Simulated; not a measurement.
# Er4Li2Ni2O10H, PBE +U: a self-consistent calculation at fixed positions

Program: an electronic-structure code (development build), plane waves with its own PAW datasets. The cell is a crystal's, with a point defect. It was generated, and needn't be a real material.

## Input

Lengths are in Å, energies in eV and positions fractional. Keys for the starting density, mixing and convergence are left out.

```yaml
crystal:
  lattice:
    - [1.88213, 2.613853, 5.281901]
    - [3.617729, -5.303877, 0.087401]
    - [1.613057, 2.609876, -5.190459]
  atoms:
    - { symbol: Er, position: [0.209616, 0.009553, 0.788122], spin: 3.0 }
    - { symbol: Er, position: [0.703525, 0.524021, 0.297599], spin: 3.0 }
    - { symbol: Er, position: [0.81226, 0.012956, 0.220799], spin: 3.0 }
    - { symbol: Er, position: [0.280966, 0.489814, 0.708685], spin: 3.0 }
    - { symbol: Li, position: [0.762574, 0.247668, 0.759145] }
    - { symbol: Li, position: [0.255134, 0.7753, 0.265852] }
    - { symbol: Ni, position: [0.227806, 0.244722, 0.242542], spin: -2.0 }
    - { symbol: Ni, position: [0.74289, 0.764268, 0.740807], spin: -2.0 }
    - { symbol: O, position: [0.517954, 0.1176, 0.21252] }
    - { symbol: O, position: [0.009624, 0.623931, 0.709475] }
    - { symbol: O, position: [0.299375, 0.376225, 0.001047] }
    - { symbol: O, position: [0.765229, 0.87662, 0.473211] }
    - { symbol: O, position: [0.003084, 0.377603, 0.278356] }
    - { symbol: O, position: [0.483641, 0.878685, 0.782614] }
    - { symbol: O, position: [0.216717, 0.117501, 0.510286] }
    - { symbol: O, position: [0.738676, 0.647411, 0.045025] }
    - { symbol: O, position: [0.990139, 0.987215, 0.992047] }
    - { symbol: O, position: [0.504302, 0.481328, 0.486833] }
    - { symbol: H, position: [0.899495, 0.523921, 0.052205] }
kpoints:
  mp_grid: { grid: [4, 3, 4], shift: [0.0, 0.5, 0.0] }
magnetization:
  spin_polarized: true
scf:
  occupations: { method: methfessel_paxton, width: 0.0396 }
hamiltonian:
  pseudopotentials: { kind: paw }
  xc: pbe
  hubbard:
    sites:
      - { species: Er, l: f, u_eff: 2.96 }
      - { species: Ni, l: d, u_eff: 2.69 }
    projectors: all-electron-ortho-atomic
basis:
  ecutwfc: 420
```

## Result

- Free energy: -66133.4246 eV per cell, -3480.7066 eV per atom (its zero depends on the PAW datasets)
- Energy extrapolated to zero smearing: -66133.4245 eV per cell
- Valence electrons: 191
- k-points at the start of the run: 26
- Spin: collinear
- Total spin moment of the cell: about 9.0 μB

Electrons near each atom are the smooth valence density's integral over a sphere (radii in Å: Er 1.40, Li 1.40, Ni 1.38, O 0.95, H 0.66). The spheres may overlap, only waves up to 11 Å⁻¹ are summed, and the values aren't ionic charges. The spin moments are the program's own, from other spheres that don't overlap.

| Atom | Electrons | Spin moment, μB |
|---|---|---|
| Er 1 | 20.65 | 2.87 |
| Er 2 | 20.80 | 2.86 |
| Er 3 | 20.74 | 2.88 |
| Er 4 | 20.52 | 2.89 |
| Li 5 | 2.40 | 0.00 |
| Li 6 | 2.40 | 0.00 |
| Ni 7 | 19.17 | -1.13 |
| Ni 8 | 18.99 | -1.19 |
| O 9 | 5.75 | -0.02 |
| O 10 | 5.79 | -0.03 |
| O 11 | 5.83 | -0.04 |
| O 12 | 5.82 | -0.06 |
| O 13 | 5.78 | -0.04 |
| O 14 | 5.77 | -0.04 |
| O 15 | 5.85 | -0.05 |
| O 16 | 5.81 | -0.03 |
| O 17 | 5.98 | 0.02 |
| O 18 | 5.86 | 0.00 |
| H 19 | 0.55 | 0.00 |

Long-wave Fourier components of the smooth valence density, as its integral over the cell times exp(-iG·r), in electrons:

| h k l | d, Å | Re | Im |
|---|---|---|---|
| 0 1 0 | 5.952 | 2.96 | -0.41 |
| 1 0 -1 | 5.231 | -28.6 | 0.56 |
| 1 0 0 | 5.185 | 4.57 | -0.26 |
| 0 0 1 | 5.001 | -2.17 | -2.64 |
| 1 -1 0 | 4.705 | 61.6 | 3.75 |
| 0 1 -1 | 4.698 | 52.3 | -3.54 |
| 1 1 -1 | 4.013 | 4.58 | 3.81 |
| 1 -1 -1 | 3.851 | -1.87 | 3.80 |
| 1 1 0 | 3.417 | -25.6 | -1.74 |
| 0 1 1 | 3.313 | -19.0 | -0.49 |
| 1 -1 1 | 3.118 | -0.22 | -4.63 |
| 0 2 -1 | 3.056 | 6.84 | -0.50 |
| 2 0 -1 | 3.050 | 3.17 | 8.08 |
| 1 -2 0 | 3.020 | -3.15 | 0.35 |

This state isn't known to be the ground state. An open f shell has many self-consistent states, and a run often ends in a higher one.
